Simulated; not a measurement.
# SbIn2, a composed functional: a self-consistent calculation at fixed positions

Program: an electronic-structure code (development build), plane waves with its own PAW datasets. The cell is a known structure type with other elements put in, at an estimated volume. It was generated, and needn't be a real material.

## Input

Lengths are in Å, energies in eV and positions fractional. Keys for the starting density, mixing and convergence are left out.

```yaml
crystal:
  lattice:
    - [0.0, 3.41433, 3.41433]
    - [3.41433, 0.0, 3.41433]
    - [3.41433, 3.41433, 0.0]
  atoms:
    - { symbol: Sb, position: [0.0, 0.0, 0.0] }
    - { symbol: In, position: [0.25, 0.25, 0.25] }
    - { symbol: In, position: [0.75, 0.75, 0.75] }
kpoints:
  mp_grid: { grid: [3, 3, 3], shift: [0, 0, 0] }
magnetization:
  spin_polarized: false
scf:
  occupations: { method: gaussian, width: 0.0352 }
hamiltonian:
  pseudopotentials: { kind: paw }
  xc:
    exchange: hjs_pbesol
    correlation: pbesol
    exx: { coeff: 0.263, omega: 0.232 }
basis:
  ecutwfc: 420
```

## Result

The hybrid ran on the mesh above. Its free energy and density were then corrected to a 5×5×5 mesh, by adding the change that a PBEsol run showed between the two meshes.

- Free energy: -17533.7346 eV per cell, -5844.5782 eV per atom (its zero depends on the PAW datasets)
- Valence electrons: 41
- k-points at the start of the run: 4
- Spin: not polarised

Electrons near each atom are the smooth valence density's integral over a sphere (radii in Å: Sb 1.40, In 1.40). The spheres may overlap, only waves up to 11 Å⁻¹ are summed, and the values aren't ionic charges.

| Atom | Electrons |
|---|---|
| Sb 1 | 13.21 |
| In 2 | 11.48 |
| In 3 | 11.48 |

Long-wave Fourier components of the smooth valence density, as its integral over the cell times exp(-iG·r), in electrons:

| h k l | d, Å | Re | Im |
|---|---|---|---|
| 0 0 1 | 3.942 | 10.7 | 0.00 |
| 0 1 0 | 3.942 | 10.7 | 0.00 |
| 1 0 0 | 3.942 | 10.7 | 0.00 |
| 1 1 1 | 3.942 | 10.7 | 0.00 |
| 0 1 1 | 3.414 | -6.95 | 0.00 |
| 1 0 1 | 3.414 | -6.95 | 0.00 |
| 1 1 0 | 3.414 | -6.95 | 0.00 |
| 0 1 -1 | 2.414 | 19.3 | 0.00 |
| 1 0 -1 | 2.414 | 19.3 | 0.00 |
| 1 1 2 | 2.414 | 19.3 | 0.00 |
| 1 2 1 | 2.414 | 19.3 | 0.00 |
| 1 -1 0 | 2.414 | 19.3 | 0.00 |
| 2 1 1 | 2.414 | 19.3 | 0.00 |
| 0 1 2 | 2.059 | 5.99 | 0.00 |

This state isn't known to be the ground state.
